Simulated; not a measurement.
# BrI2NTi6, r2SCAN +U: a self-consistent calculation at fixed positions

Program: an electronic-structure code (development build), plane waves with its own PAW datasets. The cell is a known structure type with other elements put in, at an estimated volume. It was generated, and needn't be a real material.

## Input

Lengths are in Å, energies in eV and positions fractional. Keys for the starting density, mixing and convergence are left out.

```yaml
crystal:
  lattice:
    - [0.0, 4.725864, 4.725864]
    - [4.725864, 0.0, 4.725864]
    - [4.725864, 4.725864, 0.0]
  atoms:
    - { symbol: Br, position: [0.0, 0.0, 0.0] }
    - { symbol: I, position: [0.75, 0.75, 0.75] }
    - { symbol: I, position: [0.25, 0.25, 0.25] }
    - { symbol: "N", position: [0.5, 0.5, 0.5] }
    - { symbol: Ti, position: [0.6834, 0.3166, 0.6834] }
    - { symbol: Ti, position: [0.6834, 0.3166, 0.3166] }
    - { symbol: Ti, position: [0.3166, 0.6834, 0.3166] }
    - { symbol: Ti, position: [0.3166, 0.6834, 0.6834] }
    - { symbol: Ti, position: [0.6834, 0.6834, 0.3166] }
    - { symbol: Ti, position: [0.3166, 0.3166, 0.6834] }
kpoints:
  mp_grid: { grid: [4, 4, 4], shift: [0.0, 0.0, 0.0] }
magnetization:
  spin_polarized: false
scf:
  occupations: { method: fermi_dirac }
  lower_state_search: "off"
hamiltonian:
  pseudopotentials: { kind: paw }
  xc: r2scan
  hubbard:
    projectors: all-electron-ortho-atomic
    sites: [{ species: Br, l: p, u_eff: 6.65 }]
basis:
  ecutwfc: 500
```

## Result

- Free energy: -33252.5636 eV per cell, -3325.2564 eV per atom (its zero depends on the PAW datasets)
- Energy extrapolated to zero smearing: -33252.3620 eV per cell
- Valence electrons: 118
- k-points at the start of the run: 8
- Spin: not polarised

Electrons near each atom are the smooth valence density's integral over a sphere (radii in Å: Br 1.40, I 1.40, N 1.02, Ti 1.40). The spheres may overlap, only waves up to 11 Å⁻¹ are summed, and the values aren't ionic charges.

| Atom | Electrons |
|---|---|
| Br 1 | 6.28 |
| I 2 | 15.06 |
| I 3 | 15.06 |
| N 4 | 6.34 |
| Ti 5 | 11.89 |
| Ti 6 | 11.89 |
| Ti 7 | 11.89 |
| Ti 8 | 11.89 |
| Ti 9 | 11.89 |
| Ti 10 | 11.89 |

Eigenvalues of the Hubbard occupation matrices (for one spin):

- Br 1 4p: 0.94 0.94 0.94

Long-wave Fourier components of the smooth valence density, as its integral over the cell times exp(-iG·r), in electrons:

| h k l | d, Å | Re | Im |
|---|---|---|---|
| 0 0 1 | 5.457 | -24.1 | 0.00 |
| 0 1 0 | 5.457 | -24.1 | 0.00 |
| 1 0 0 | 5.457 | -24.1 | 0.00 |
| 1 1 1 | 5.457 | -24.1 | 0.00 |
| 0 1 1 | 4.726 | 7.89 | 0.00 |
| 1 0 1 | 4.726 | 7.89 | 0.00 |
| 1 1 0 | 4.726 | 7.89 | 0.00 |
| 0 1 -1 | 3.342 | 24.2 | 0.00 |
| 1 0 -1 | 3.342 | 24.2 | 0.00 |
| 1 1 2 | 3.342 | 24.2 | 0.00 |
| 1 2 1 | 3.342 | 24.2 | 0.00 |
| 1 -1 0 | 3.342 | 24.2 | 0.00 |
| 2 1 1 | 3.342 | 24.2 | 0.00 |
| 0 1 2 | 2.850 | 1.43 | 0.00 |

This state isn't known to be the ground state.
